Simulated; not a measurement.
# Sn2Li7, a composed functional: a self-consistent calculation at fixed positions

Program: an electronic-structure code (development build), plane waves with its own PAW datasets. The cell is a known structure type with other elements put in, at an estimated volume. It was generated, and needn't be a real material.

## Input

Lengths are in Å, energies in eV and positions fractional. Keys for the starting density, mixing and convergence are left out.

```yaml
crystal:
  lattice:
    - [4.606401, 0.0, 0.0]
    - [-2.303201, 3.989264, 0.0]
    - [0.0, 0.0, 8.32759]
  atoms:
    - { symbol: Sn, position: [0.3333, 0.6667, 0.25] }
    - { symbol: Sn, position: [0.6667, 0.3333, 0.75] }
    - { symbol: Li, position: [0.3333, 0.6667, 0.917] }
    - { symbol: Li, position: [0.6667, 0.3333, 0.083] }
    - { symbol: Li, position: [0.3333, 0.6667, 0.583] }
    - { symbol: Li, position: [0.6667, 0.3333, 0.417] }
    - { symbol: Li, position: [0.0, 0.0, 0.333] }
    - { symbol: Li, position: [0.0, 0.0, 0.667] }
    - { symbol: Li, position: [0.0, 0.0, 0.0] }
kpoints:
  mp_grid: { grid: [3, 3, 1], shift: [0, 0, 0] }
magnetization:
  spin_polarized: false
scf:
  occupations: { method: fermi_dirac, width: 0.0499 }
hamiltonian:
  pseudopotentials: { kind: paw }
  xc: { exchange: pbe, correlation: pbe, exx: { coeff: 0.058 } }
basis:
  ecutwfc: 420
```

## Result

The hybrid ran on the mesh above. Its free energy and density were then corrected to a 5×5×2 mesh, by adding the change that a PBE run showed between the two meshes.

- Free energy: -13486.3110 eV per cell, -1498.4790 eV per atom (its zero depends on the PAW datasets)
- Valence electrons: 49
- k-points at the start of the run: 4
- Spin: not polarised

Electrons near each atom are the smooth valence density's integral over a sphere (radii in Å: Sn 1.40, Li 1.40). The spheres may overlap, only waves up to 11 Å⁻¹ are summed, and the values aren't ionic charges.

| Atom | Electrons |
|---|---|
| Sn 1 | 12.32 |
| Sn 2 | 12.32 |
| Li 3 | 2.72 |
| Li 4 | 2.72 |
| Li 5 | 2.72 |
| Li 6 | 2.72 |
| Li 7 | 2.77 |
| Li 8 | 2.77 |
| Li 9 | 2.55 |

Long-wave Fourier components of the smooth valence density, as the integral over the cell of the density times exp(-iG·r), in electrons:

| h k l | d, Å | Re | Im |
|---|---|---|---|
| 0 0 2 | 4.164 | -16.4 | 0.00 |
| 0 1 0 | 3.989 | -8.03 | 0.00 |
| 1 0 0 | 3.989 | -8.03 | 0.00 |
| 1 -1 0 | 3.989 | -8.04 | 0.00 |
| 0 1 1 | 3.598 | 12.8 | 0.00 |
| 0 1 -1 | 3.598 | -12.8 | 0.00 |
| 1 0 1 | 3.598 | -12.8 | 0.00 |
| 1 0 -1 | 3.598 | 12.8 | 0.00 |
| 1 -1 1 | 3.598 | 12.8 | 0.00 |
| 1 -1 -1 | 3.598 | -12.8 | 0.00 |
| 0 1 2 | 2.881 | 5.88 | 0.00 |
| 0 1 -2 | 2.881 | 5.90 | 0.00 |
| 1 0 2 | 2.881 | 5.90 | 0.00 |
| 1 0 -2 | 2.881 | 5.88 | 0.00 |

This state isn't known to be the ground state.
